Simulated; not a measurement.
# Pb2Ge2O4Re2, PBE: a self-consistent calculation at fixed positions

Program: an electronic-structure code (development build), plane waves with its own PAW datasets. The cell is a known structure type with other elements put in, then strained and with its atoms displaced. It was generated, and needn't be a real material.

## Input

Lengths are in Å, energies in eV and positions fractional. Keys for the starting density, mixing and convergence are left out.

```yaml
crystal:
  lattice:
    - [5.267077, 0.036337, -0.006963]
    - [2.593832, -5.652105, 0.046826]
    - [0.00677, 0.044765, -5.038151]
  atoms:
    - { symbol: Pb, position: [0.367365, 0.238775, 0.752015] }
    - { symbol: Pb, position: [0.607203, 0.787861, 0.237805] }
    - { symbol: Ge, position: [0.09731, 0.823549, 0.743928] }
    - { symbol: Ge, position: [0.908553, 0.160088, 0.24912] }
    - { symbol: O, position: [0.222064, 0.992656, 0.965113] }
    - { symbol: O, position: [0.783598, 0.992188, 0.518288] }
    - { symbol: O, position: [0.781214, 0.975104, 0.990511] }
    - { symbol: O, position: [0.235941, 0.002568, 0.512749] }
    - { symbol: Re, position: [0.757581, 0.498693, 0.771169] }
    - { symbol: Re, position: [0.247928, 0.520576, 0.267797] }
kpoints:
  mp_grid: { grid: [4, 3, 4], shift: [0.5, 0.0, 0.0] }
magnetization:
  spin_polarized: false
scf:
  occupations: { method: fermi_dirac }
  lower_state_search: "off"
hamiltonian:
  pseudopotentials: { kind: paw }
  xc: pbe
basis:
  ecutwfc: 420
```

## Result

- Free energy: -56394.2064 eV per cell, -5639.4206 eV per atom (its zero depends on the PAW datasets)
- Energy extrapolated to zero smearing: -56394.0267 eV per cell
- Valence electrons: 110
- k-points at the start of the run: 24
- Spin: not polarised

Electrons near each atom are the smooth valence density's integral over a sphere (radii in Å: Pb 1.40, Ge 1.40, O 0.95, Re 1.40). The spheres may overlap, only waves up to 11 Å⁻¹ are summed, and the values aren't ionic charges.

| Atom | Electrons |
|---|---|
| Pb 1 | 12.11 |
| Pb 2 | 12.13 |
| Ge 3 | 13.78 |
| Ge 4 | 13.09 |
| O 5 | 5.77 |
| O 6 | 5.72 |
| O 7 | 5.74 |
| O 8 | 5.73 |
| Re 9 | 13.25 |
| Re 10 | 13.25 |

Long-wave Fourier components of the smooth valence density, as its integral over the cell times exp(-iG·r), in electrons:

| h k l | d, Å | Re | Im |
|---|---|---|---|
| 0 1 0 | 5.669 | 12.5 | 3.10 |
| 0 0 1 | 5.037 | 0.73 | 2.55 |
| 1 0 0 | 4.802 | 8.29 | -1.73 |
| 1 1 0 | 4.751 | 7.79 | 0.76 |
| 0 1 -1 | 3.799 | -0.90 | 0.96 |
| 0 1 1 | 3.733 | 0.10 | 0.66 |
| 1 0 1 | 3.493 | 4.65 | 4.56 |
| 1 1 -1 | 3.466 | -0.31 | -1.21 |
| 1 0 -1 | 3.459 | -5.64 | 1.70 |
| 1 1 1 | 3.448 | -1.62 | -3.98 |
| 1 -1 0 | 3.091 | 9.12 | 1.11 |
| 1 2 0 | 3.051 | 8.02 | -0.23 |
| 0 2 0 | 2.835 | 9.11 | 1.43 |
| 1 -1 1 | 2.654 | 43.5 | 0.49 |

This state isn't known to be the ground state.
